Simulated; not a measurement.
# Rh6Pb6, PBE: a self-consistent calculation at fixed positions

Program: an electronic-structure code (development build), plane waves with its own PAW datasets. The cell is a slab in vacuum. It was generated, and needn't be a real material.

## Input

Lengths are in Å, energies in eV and positions fractional. Keys for the starting density, mixing and convergence are left out.

```yaml
crystal:
  lattice:
    - [5.783664, 0.0, 0.0]
    - [-0.008287, -4.544272, 0.0]
    - [0.0, 0.0, 20.374039]
  atoms:
    - { symbol: Rh, position: [0.81208, 0.005115, 0.162132] }
    - { symbol: Rh, position: [0.385653, 0.958926, 0.403432] }
    - { symbol: Rh, position: [0.546494, 0.021241, 0.040395] }
    - { symbol: Rh, position: [0.022195, 0.98571, 0.276862] }
    - { symbol: Rh, position: [0.315544, 0.048908, 0.157961] }
    - { symbol: Rh, position: [0.84651, 0.89187, 0.414777] }
    - { symbol: Pb, position: [0.526278, 0.473595, 0.135006] }
    - { symbol: Pb, position: [0.083888, 0.538402, 0.37481] }
    - { symbol: Pb, position: [0.094618, 0.530456, 0.203511] }
    - { symbol: Pb, position: [0.564859, 0.415513, 0.464662] }
    - { symbol: Pb, position: [0.065965, 0.030081, 0.042188] }
    - { symbol: Pb, position: [0.536097, 0.052433, 0.285668] }
kpoints:
  mp_grid: { grid: [3, 4, 1], shift: [0.0, 0.5, 0.0] }
magnetization:
  spin_polarized: false
scf:
  occupations: { method: fermi_dirac }
  lower_state_search: "off"
hamiltonian:
  pseudopotentials: { kind: paw }
  xc: pbe
basis:
  ecutwfc: 420
```

## Result

- Free energy: -109849.5973 eV per cell, -9154.1331 eV per atom (its zero depends on the PAW datasets)
- Energy extrapolated to zero smearing: -109849.4068 eV per cell
- Valence electrons: 186
- k-points at the start of the run: 6
- Spin: not polarised

Electrons near each atom are the smooth valence density's integral over a sphere (radii in Å: Rh 1.40, Pb 1.40). The spheres may overlap, only waves up to 11 Å⁻¹ are summed, and the values aren't ionic charges.

| Atom | Electrons |
|---|---|
| Rh 1 | 16.21 |
| Rh 2 | 16.26 |
| Rh 3 | 16.01 |
| Rh 4 | 16.22 |
| Rh 5 | 16.55 |
| Rh 6 | 16.33 |
| Pb 7 | 12.29 |
| Pb 8 | 12.30 |
| Pb 9 | 12.20 |
| Pb 10 | 12.00 |
| Pb 11 | 11.99 |
| Pb 12 | 12.04 |

Long-wave Fourier components of the smooth valence density, as its integral over the cell times exp(-iG·r), in electrons:

| h k l | d, Å | Re | Im |
|---|---|---|---|
| 0 0 1 | 20.374 | 3.32 | -121 |
| 0 0 2 | 10.187 | -2.78 | -4.85 |
| 0 0 3 | 6.791 | -11.8 | -45.7 |
| 1 0 0 | 5.784 | -5.59 | -3.02 |
| 1 0 1 | 5.564 | -10.0 | -9.98 |
| 1 0 -1 | 5.564 | 2.78 | 1.74 |
| 0 0 4 | 5.093 | -16.4 | 25.6 |
| 1 0 2 | 5.030 | -22.7 | 19.9 |
| 1 0 -2 | 5.030 | -22.2 | -0.10 |
| 0 1 0 | 4.544 | 59.2 | -0.73 |
| 0 1 1 | 4.435 | 19.3 | -51.5 |
| 0 1 -1 | 4.435 | 17.8 | 25.1 |
| 1 0 3 | 4.403 | 15.4 | 14.5 |
| 1 0 -3 | 4.403 | 5.99 | -25.1 |

This state isn't known to be the ground state.
